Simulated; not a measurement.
# Cu2F4, PBE: a self-consistent calculation at fixed positions

Program: an electronic-structure code (development build), plane waves with its own PAW datasets. The cell is a known structure type with other elements put in, at an estimated volume. It was generated, and needn't be a real material.

## Input

Lengths are in Å, energies in eV and positions fractional. Keys for the starting density, mixing and convergence are left out.

```yaml
crystal:
  lattice:
    - [4.74410529, 0.0, 0.0]
    - [0.0, 4.74410529, 0.0]
    - [0.0, 0.0, 3.11854556]
  atoms:
    - { symbol: Cu, position: [0.0, 0.0, 0.0], spin: 1.0 }
    - { symbol: Cu, position: [0.5, 0.5, 0.5], spin: 1.0 }
    - { symbol: F, position: [0.304, 0.304, 0.0] }
    - { symbol: F, position: [0.696, 0.696, 0.0] }
    - { symbol: F, position: [0.804, 0.196, 0.5] }
    - { symbol: F, position: [0.196, 0.804, 0.5] }
kpoints:
  mp_grid: { grid: [4, 4, 6], shift: [0.5, 0.5, 0.0] }
magnetization:
  spin_polarized: true
scf:
  occupations: { method: gaussian, width: 0.0672 }
hamiltonian:
  pseudopotentials: { kind: paw }
  xc: pbe
basis:
  ecutwfc: 420
```

## Result

- Free energy: -16481.6835 eV per cell, -2746.9473 eV per atom (its zero depends on the PAW datasets)
- Energy extrapolated to zero smearing: -16481.6816 eV per cell
- Valence electrons: 66
- k-points at the start of the run: 12
- Spin: collinear
- Total spin moment of the cell: about 2.0 μB

Electrons near each atom are the smooth valence density's integral over a sphere (radii in Å: Cu 1.40, F 0.96). The spheres may overlap, only waves up to 11 Å⁻¹ are summed, and the values aren't ionic charges. The spin moments are the program's own, from other spheres that don't overlap.

| Atom | Electrons | Spin moment, μB |
|---|---|---|
| Cu 1 | 18.61 | 0.73 |
| Cu 2 | 18.61 | 0.73 |
| F 3 | 6.71 | 0.13 |
| F 4 | 6.71 | 0.13 |
| F 5 | 6.71 | 0.13 |
| F 6 | 6.71 | 0.13 |

Long-wave Fourier components of the smooth valence density, as its integral over the cell times exp(-iG·r), in electrons:

| h k l | d, Å | Re | Im |
|---|---|---|---|
| 1 1 0 | 3.355 | 32.5 | 0.00 |
| 1 -1 0 | 3.355 | 32.5 | 0.00 |
| 0 1 1 | 2.606 | 20.3 | 0.00 |
| 0 1 -1 | 2.606 | 20.3 | 0.00 |
| 1 0 1 | 2.606 | 20.3 | 0.00 |
| 1 0 -1 | 2.606 | 20.3 | 0.00 |
| 0 2 0 | 2.372 | 11.1 | 0.00 |
| 2 0 0 | 2.372 | 11.1 | 0.00 |
| 1 1 1 | 2.284 | -16.1 | 0.00 |
| 1 1 -1 | 2.284 | -16.1 | 0.00 |
| 1 -1 1 | 2.284 | 16.1 | 0.00 |
| 1 -1 -1 | 2.284 | 16.1 | 0.00 |
| 1 2 0 | 2.122 | 10.0 | 0.00 |
| 1 -2 0 | 2.122 | -10.0 | 0.00 |

This state isn't known to be the ground state.
